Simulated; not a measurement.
# BaTiCl3, a composed functional: a self-consistent calculation at fixed positions

Program: an electronic-structure code (development build), plane waves with its own PAW datasets. The cell is a known structure type with other elements put in, at an estimated volume. It was generated, and needn't be a real material.

## Input

Lengths are in Å, energies in eV and positions fractional. Keys for the starting density, mixing and convergence are left out.

```yaml
crystal:
  lattice:
    - [4.8854392, 0.0, 0.0]
    - [0.0, 4.8854392, 0.0]
    - [0.0, 0.0, 4.90766952]
  atoms:
    - { symbol: Ba, position: [0.0, 0.0, 0.0] }
    - { symbol: Ti, position: [0.5, 0.5, 0.482] }
    - { symbol: Cl, position: [0.5, 0.5, 0.016] }
    - { symbol: Cl, position: [0.5, 0.0, 0.515] }
    - { symbol: Cl, position: [0.0, 0.5, 0.515] }
kpoints:
  mp_grid: { grid: [4, 4, 4], shift: [0.0, 0.0, 0.5] }
magnetization:
  spin_polarized: false
scf:
  occupations: { method: fermi_dirac }
  lower_state_search: "off"
hamiltonian:
  pseudopotentials: { kind: paw }
  xc: { exchange: rpw86, correlation: lda }
basis:
  ecutwfc: 420
```

## Result

- Free energy: -11960.4028 eV per cell, -2392.0806 eV per atom (its zero depends on the PAW datasets)
- Energy extrapolated to zero smearing: -11960.3227 eV per cell
- Valence electrons: 43
- k-points at the start of the run: 12
- Spin: not polarised

Electrons near each atom are the smooth valence density's integral over a sphere (radii in Å: Ba 1.40, Ti 1.40, Cl 1.28). The spheres may overlap, only waves up to 11 Å⁻¹ are summed, and the values aren't ionic charges.

| Atom | Electrons |
|---|---|
| Ba 1 | 7.33 |
| Ti 2 | 11.16 |
| Cl 3 | 6.40 |
| Cl 4 | 6.38 |
| Cl 5 | 6.38 |

Long-wave Fourier components of the smooth valence density, as its integral over the cell times exp(-iG·r), in electrons:

| h k l | d, Å | Re | Im |
|---|---|---|---|
| 0 0 1 | 4.908 | -8.89 | -0.62 |
| 0 1 0 | 4.885 | -8.95 | 0.00 |
| 1 0 0 | 4.885 | -8.95 | 0.00 |
| 0 1 1 | 3.462 | 8.20 | 1.38 |
| 0 1 -1 | 3.462 | 8.20 | -1.38 |
| 1 0 1 | 3.462 | 8.20 | 1.38 |
| 1 0 -1 | 3.462 | 8.20 | -1.38 |
| 1 1 0 | 3.454 | 8.21 | 0.00 |
| 1 -1 0 | 3.454 | 8.21 | 0.00 |
| 1 1 1 | 2.825 | 5.77 | -1.78 |
| 1 1 -1 | 2.825 | 5.77 | 1.78 |
| 1 -1 1 | 2.825 | 5.77 | -1.78 |
| 1 -1 -1 | 2.825 | 5.77 | 1.78 |
| 0 0 2 | 2.454 | 15.6 | -0.02 |

This state isn't known to be the ground state.
